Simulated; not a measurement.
# Ni2C2O6S2K4, PBE: a self-consistent calculation at fixed positions

Program: an electronic-structure code (development build), plane waves with its own PAW datasets. The cell is a stack of two films. It was generated, and needn't be a real material.

## Input

Lengths are in Å, energies in eV and positions fractional. Keys for the starting density, mixing and convergence are left out.

```yaml
crystal:
  lattice:
    - [5.030229, -0.036627, -0.009163]
    - [-2.479306, -4.838547, -0.013387]
    - [-0.023743, 0.047621, 13.045092]
  atoms:
    - { symbol: Ni, position: [0.618364, 0.509348, 0.196823] }
    - { symbol: Ni, position: [0.326312, 0.895048, 0.039806] }
    - { symbol: C, position: [0.963367, 0.193712, 0.116072] }
    - { symbol: C, position: [0.28775, 0.800237, 0.268613] }
    - { symbol: O, position: [0.811062, 0.139843, 0.034107] }
    - { symbol: O, position: [0.254524, 0.22216, 0.114174] }
    - { symbol: O, position: [0.857973, 0.260787, 0.207761] }
    - { symbol: O, position: [0.836413, 0.666349, 0.05454] }
    - { symbol: O, position: [0.985257, 0.808947, 0.272301] }
    - { symbol: O, position: [0.378834, 0.755132, 0.182739] }
    - { symbol: S, position: [0.599504, 0.719387, 0.476941] }
    - { symbol: S, position: [0.254375, 0.051447, 0.812443] }
    - { symbol: K, position: [0.260905, 0.055237, 0.558525] }
    - { symbol: K, position: [0.931233, 0.387402, 0.896188] }
    - { symbol: K, position: [0.911212, 0.373849, 0.400473] }
    - { symbol: K, position: [0.598766, 0.714211, 0.730598] }
kpoints:
  mp_grid: { grid: [4, 4, 2], shift: [0.5, 0.5, 0.5] }
magnetization:
  spin_polarized: false
scf:
  occupations: { method: fermi_dirac }
  lower_state_search: "off"
hamiltonian:
  pseudopotentials: { kind: paw }
  xc: pbe
basis:
  ecutwfc: 420
```

## Result

- Free energy: -23534.7271 eV per cell, -1470.9204 eV per atom (its zero depends on the PAW datasets)
- Energy extrapolated to zero smearing: -23534.5008 eV per cell
- Valence electrons: 128
- k-points at the start of the run: 16
- Spin: not polarised

Electrons near each atom are the smooth valence density's integral over a sphere (radii in Å: Ni 1.38, C 1.06, O 0.95, S 1.32, K 1.40). The spheres may overlap, only waves up to 11 Å⁻¹ are summed, and the values aren't ionic charges.

| Atom | Electrons |
|---|---|
| Ni 1 | 17.24 |
| Ni 2 | 17.06 |
| C 3 | 5.17 |
| C 4 | 4.34 |
| O 5 | 5.95 |
| O 6 | 5.74 |
| O 7 | 5.72 |
| O 8 | 5.36 |
| O 9 | 5.54 |
| O 10 | 5.87 |
| S 11 | 5.15 |
| S 12 | 5.17 |
| K 13 | 7.83 |
| K 14 | 7.98 |
| K 15 | 7.87 |
| K 16 | 7.83 |

Long-wave Fourier components of the smooth valence density, as its integral over the cell times exp(-iG·r), in electrons:

| h k l | d, Å | Re | Im |
|---|---|---|---|
| 0 0 1 | 13.045 | 31.6 | -35.2 |
| 0 0 2 | 6.522 | -1.09 | -24.9 |
| 0 1 0 | 4.856 | 0.57 | 9.07 |
| 0 1 -1 | 4.562 | 2.97 | -11.9 |
| 0 1 1 | 4.540 | 7.30 | 12.8 |
| 1 0 0 | 4.493 | -4.89 | 1.54 |
| 1 -1 0 | 4.440 | -6.72 | -12.6 |
| 0 0 3 | 4.348 | -13.7 | -7.76 |
| 1 0 -1 | 4.257 | -8.45 | -3.82 |
| 1 0 1 | 4.240 | 6.78 | -2.97 |
| 1 -1 1 | 4.203 | -19.6 | -1.71 |
| 1 -1 -1 | 4.203 | -5.86 | -6.44 |
| 0 1 -2 | 3.909 | 14.5 | 2.01 |
| 0 1 2 | 3.882 | 26.3 | -11.8 |

This state isn't known to be the ground state.
